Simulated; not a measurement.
# Au2In4Eu2, a composed functional: a self-consistent calculation at fixed positions

Program: an electronic-structure code (development build), plane waves with its own PAW datasets. The cell is a known structure type with other elements put in, at an estimated volume. It was generated, and needn't be a real material.

## Input

Lengths are in Å, energies in eV and positions fractional. Keys for the starting density, mixing and convergence are left out.

```yaml
crystal:
  lattice:
    - [4.69933583, 0.0, 0.0]
    - [2.34966792, -5.54766933, 0.0]
    - [0.0, 0.0, -7.78446659]
  atoms:
    - { symbol: Au, position: [0.78901, 0.42198, 0.75] }
    - { symbol: Au, position: [0.21099, 0.57802, 0.25] }
    - { symbol: In, position: [0.36479, 0.27042, 0.94911] }
    - { symbol: In, position: [0.63521, 0.72958, 0.44911] }
    - { symbol: In, position: [0.63521, 0.72958, 0.05089] }
    - { symbol: In, position: [0.36479, 0.27042, 0.55089] }
    - { symbol: Eu, position: [0.07562, 0.84876, 0.75] }
    - { symbol: Eu, position: [0.92438, 0.15124, 0.25] }
kpoints:
  mp_grid: { grid: [4, 3, 3], shift: [0.5, 0.0, 0.0] }
magnetization:
  spin_polarized: false
scf:
  occupations: { method: methfessel_paxton, width: 0.0275 }
hamiltonian:
  pseudopotentials: { kind: paw }
  xc: { exchange: r2scan, correlation: pbe }
basis:
  ecutwfc: 500
```

## Result

- Free energy: -66317.4313 eV per cell, -8289.6789 eV per atom (its zero depends on the PAW datasets)
- Energy extrapolated to zero smearing: -66317.4310 eV per cell
- Valence electrons: 124
- k-points at the start of the run: 18 (the crystal's symmetry wasn't imposed)
- Spin: not polarised

Electrons near each atom are the smooth valence density's integral over a sphere (radii in Å: Au 1.40, In 1.40, Eu 1.40). The spheres may overlap, only waves up to 11 Å⁻¹ are summed, and the values aren't ionic charges.

| Atom | Electrons |
|---|---|
| Au 1 | 17.88 |
| Au 2 | 17.88 |
| In 3 | 11.44 |
| In 4 | 11.44 |
| In 5 | 11.44 |
| In 6 | 11.44 |
| Eu 7 | 14.63 |
| Eu 8 | 14.63 |

Long-wave Fourier components of the smooth valence density, as its integral over the cell times exp(-iG·r), in electrons:

| h k l | d, Å | Re | Im |
|---|---|---|---|
| 0 1 0 | 5.548 | -18.3 | 0.00 |
| 0 1 1 | 4.518 | 6.14 | 0.00 |
| 0 1 -1 | 4.518 | -6.14 | 0.00 |
| 1 1 0 | 4.327 | 3.50 | 0.00 |
| 1 0 0 | 4.327 | 3.50 | 0.00 |
| 0 0 2 | 3.892 | -22.1 | 0.00 |
| 1 1 1 | 3.782 | 8.17 | 0.00 |
| 1 1 -1 | 3.782 | -8.17 | 0.00 |
| 1 0 1 | 3.782 | -8.16 | 0.00 |
| 1 0 -1 | 3.782 | 8.17 | 0.00 |
| 0 1 2 | 3.186 | 6.90 | 0.00 |
| 0 1 -2 | 3.186 | 6.92 | 0.00 |
| 1 2 0 | 2.906 | 11.8 | 0.00 |
| 1 -1 0 | 2.906 | 11.8 | 0.00 |

This state isn't known to be the ground state.
